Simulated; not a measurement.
# ScSb, r2SCAN: a self-consistent calculation at fixed positions

Program: an electronic-structure code (development build), plane waves with its own PAW datasets. The cell is a known structure type with other elements put in, then strained and with its atoms displaced. It was generated, and needn't be a real material.

## Input

Lengths are in Å, energies in eV and positions fractional. Keys for the starting density, mixing and convergence are left out.

```yaml
crystal:
  lattice:
    - [-0.03396, 3.200134, 3.080332]
    - [2.916527, 0.029888, 3.016484]
    - [2.874652, 3.094411, 0.071763]
  atoms:
    - { symbol: Sc, position: [0.527999, 0.481832, 0.587282] }
    - { symbol: Sb, position: [0.959802, 0.002685, 0.908003] }
kpoints:
  mp_grid: { grid: [5, 5, 5], shift: [0.5, 0.0, 0.5] }
magnetization:
  spin_polarized: false
scf:
  occupations: { method: fermi_dirac, width: 0.0191 }
  lower_state_search: "off"
hamiltonian:
  pseudopotentials: { kind: paw }
  xc: r2scan
basis:
  ecutwfc: 500
```

## Result

- Free energy: -8640.2804 eV per cell, -4320.1402 eV per atom (its zero depends on the PAW datasets)
- Energy extrapolated to zero smearing: -8640.2804 eV per cell
- Valence electrons: 26
- k-points at the start of the run: 63
- Spin: not polarised

Electrons near each atom are the smooth valence density's integral over a sphere (radii in Å: Sc 1.40, Sb 1.40). The spheres may overlap, only waves up to 11 Å⁻¹ are summed, and the values aren't ionic charges.

| Atom | Electrons |
|---|---|
| Sc 1 | 9.64 |
| Sb 2 | 13.48 |

Long-wave Fourier components of the smooth valence density, as the integral over the cell of the density times exp(-iG·r), in electrons:

| h k l | d, Å | Re | Im |
|---|---|---|---|
| 1 0 0 | 3.556 | 2.88 | 3.82 |
| 1 1 1 | 3.504 | 1.16 | 11.5 |
| 0 1 0 | 3.463 | 3.07 | -0.96 |
| 0 0 1 | 3.400 | 2.39 | 9.06 |
| 1 0 1 | 3.129 | 11.0 | 2.53 |
| 1 1 0 | 3.010 | 15.1 | 1.70 |
| 0 1 1 | 2.912 | 12.9 | 2.05 |
| 2 1 1 | 2.219 | 6.46 | 2.40 |
| 1 -1 0 | 2.159 | 10.3 | 0.39 |
| 0 1 -1 | 2.123 | 8.62 | -0.76 |
| 1 1 2 | 2.105 | 2.84 | 2.01 |
| 1 2 1 | 2.097 | 8.15 | 2.30 |
| 1 0 -1 | 2.089 | 9.84 | -0.37 |
| 2 0 1 | 1.904 | 0.08 | 7.67 |

This state isn't known to be the ground state.
